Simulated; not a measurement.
# Te, PBE: a self-consistent calculation at fixed positions

Program: an electronic-structure code (development build), plane waves with its own PAW datasets. The system is an isolated atom, molecule or cluster in a periodic box.

## Input

Lengths are in Å, energies in eV and positions fractional. Keys for the starting density, mixing and convergence are left out.

```yaml
crystal:
  lattice:
    - [9.156391, 0.0, 0.0]
    - [0.0, 6.952987, 0.0]
    - [0.0, 0.0, 7.091455]
  atoms:
    - { symbol: Te, position: [0.350591, 0.256153, 0.94314] }
kpoints:
  mp_grid: { grid: [1, 1, 1], shift: [0.0, 0.0, 0.0] }
magnetization:
  spin_polarized: false
scf:
  occupations: { method: fermi_dirac }
  lower_state_search: "off"
hamiltonian:
  pseudopotentials: { kind: paw }
  xc: pbe
basis:
  ecutwfc: 420
```

## Result

- Free energy: -6977.1508 eV per cell, -6977.1508 eV per atom (its zero depends on the PAW datasets)
- Energy extrapolated to zero smearing: -6976.9599 eV per cell
- Valence electrons: 16
- k-points at the start of the run: 1
- Spin: not polarised

Electrons near each atom are the smooth valence density's integral over a sphere (radii in Å: Te 1.40). The spheres may overlap, only waves up to 11 Å⁻¹ are summed, and the values aren't ionic charges.

| Atom | Electrons |
|---|---|
| Te 1 | 13.82 |

Long-wave Fourier components of the smooth valence density, as its integral over the cell times exp(-iG·r), in electrons:

| h k l | d, Å | Re | Im |
|---|---|---|---|
| 1 0 0 | 9.156 | -8.79 | -12.0 |
| 0 0 1 | 7.091 | 13.3 | 4.98 |
| 0 1 0 | 6.953 | -0.55 | -14.2 |
| 1 0 1 | 5.607 | -3.62 | -12.8 |
| 1 0 -1 | 5.607 | -11.1 | -7.33 |
| 1 1 0 | 5.537 | -10.4 | 8.26 |
| 1 -1 0 | 5.537 | 11.0 | -7.43 |
| 0 1 1 | 4.965 | 4.00 | -12.1 |
| 0 1 -1 | 4.965 | -4.92 | -11.8 |
| 2 0 0 | 4.578 | -3.71 | 11.7 |
| 1 1 1 | 4.364 | -11.4 | 3.71 |
| 1 1 -1 | 4.364 | -6.21 | 10.3 |
| 1 -1 1 | 4.364 | 11.7 | -2.81 |
| 1 -1 -1 | 4.364 | 6.99 | -9.79 |

This state isn't known to be the ground state.
